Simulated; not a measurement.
# PAsAg4, PBEsol with spin-orbit coupling: a self-consistent calculation at fixed positions

Program: an electronic-structure code (development build), plane waves with its own PAW datasets. The cell is a crystal's, with a point defect. It was generated, and needn't be a real material.

## Input

Lengths are in Å, energies in eV and positions fractional. Keys for the starting density, mixing and convergence are left out.

```yaml
crystal:
  lattice:
    - [4.017916, 0.010813, -0.009144]
    - [0.010813, 4.045911, -0.025493]
    - [-0.014343, -0.03999, 6.353152]
  atoms:
    - { symbol: P, position: [0.011748, 0.505555, 0.690103] }
    - { symbol: As, position: [0.448611, 0.934544, 0.250711] }
    - { symbol: Ag, position: [0.021798, 0.968933, 0.028406] }
    - { symbol: Ag, position: [0.521928, 0.491181, 0.96536] }
    - { symbol: Ag, position: [0.000455, 0.54879, 0.27925] }
    - { symbol: Ag, position: [0.433192, 0.042017, 0.691251] }
kpoints:
  mp_grid: { grid: [5, 5, 3], shift: [0.0, 0.0, 0.0] }
magnetization:
  noncollinear: true
  spin_orbit: true
scf:
  occupations: { method: methfessel_paxton, width: 0.0263 }
hamiltonian:
  pseudopotentials: { kind: paw_fr }
  xc: pbesol
total_charge: 1
basis:
  ecutwfc: 420
```

## Result

- Free energy: -35663.3251 eV per cell, -5943.8875 eV per atom (its zero depends on the PAW datasets)
- Energy extrapolated to zero smearing: -35663.3251 eV per cell
- Valence electrons: 95
- k-points at the start of the run: 38
- Spin: spinor wavefunctions, with every site's spin moment under 0.01 μB

Electrons near each atom are the smooth valence density's integral over a sphere (radii in Å: P 1.39, As 1.40, Ag 1.40). The spheres may overlap, only waves up to 11 Å⁻¹ are summed, and the values aren't ionic charges.

| Atom | Electrons |
|---|---|
| P 1 | 4.16 |
| As 2 | 14.23 |
| Ag 3 | 18.47 |
| Ag 4 | 18.24 |
| Ag 5 | 18.28 |
| Ag 6 | 18.04 |

Long-wave Fourier components of the smooth valence density, as its integral over the cell times exp(-iG·r), in electrons:

| h k l | d, Å | Re | Im |
|---|---|---|---|
| 0 0 1 | 6.353 | 22.7 | -10.0 |
| 0 1 0 | 4.046 | 7.89 | 7.46 |
| 1 0 0 | 4.018 | -7.06 | -10.0 |
| 0 1 -1 | 3.432 | -14.1 | -5.53 |
| 1 0 -1 | 3.403 | 0.20 | 20.3 |
| 0 1 1 | 3.393 | 10.5 | 10.3 |
| 1 0 1 | 3.389 | 2.52 | -16.1 |
| 0 0 2 | 3.176 | -9.51 | -4.39 |
| 1 1 0 | 2.858 | -7.97 | -4.76 |
| 1 -1 0 | 2.843 | -8.65 | -16.7 |
| 1 1 -1 | 2.619 | 29.2 | -6.55 |
| 1 -1 1 | 2.601 | 30.5 | 8.25 |
| 1 1 1 | 2.595 | 27.3 | 5.89 |
| 1 -1 -1 | 2.590 | 22.6 | -13.4 |

This state isn't known to be the ground state.
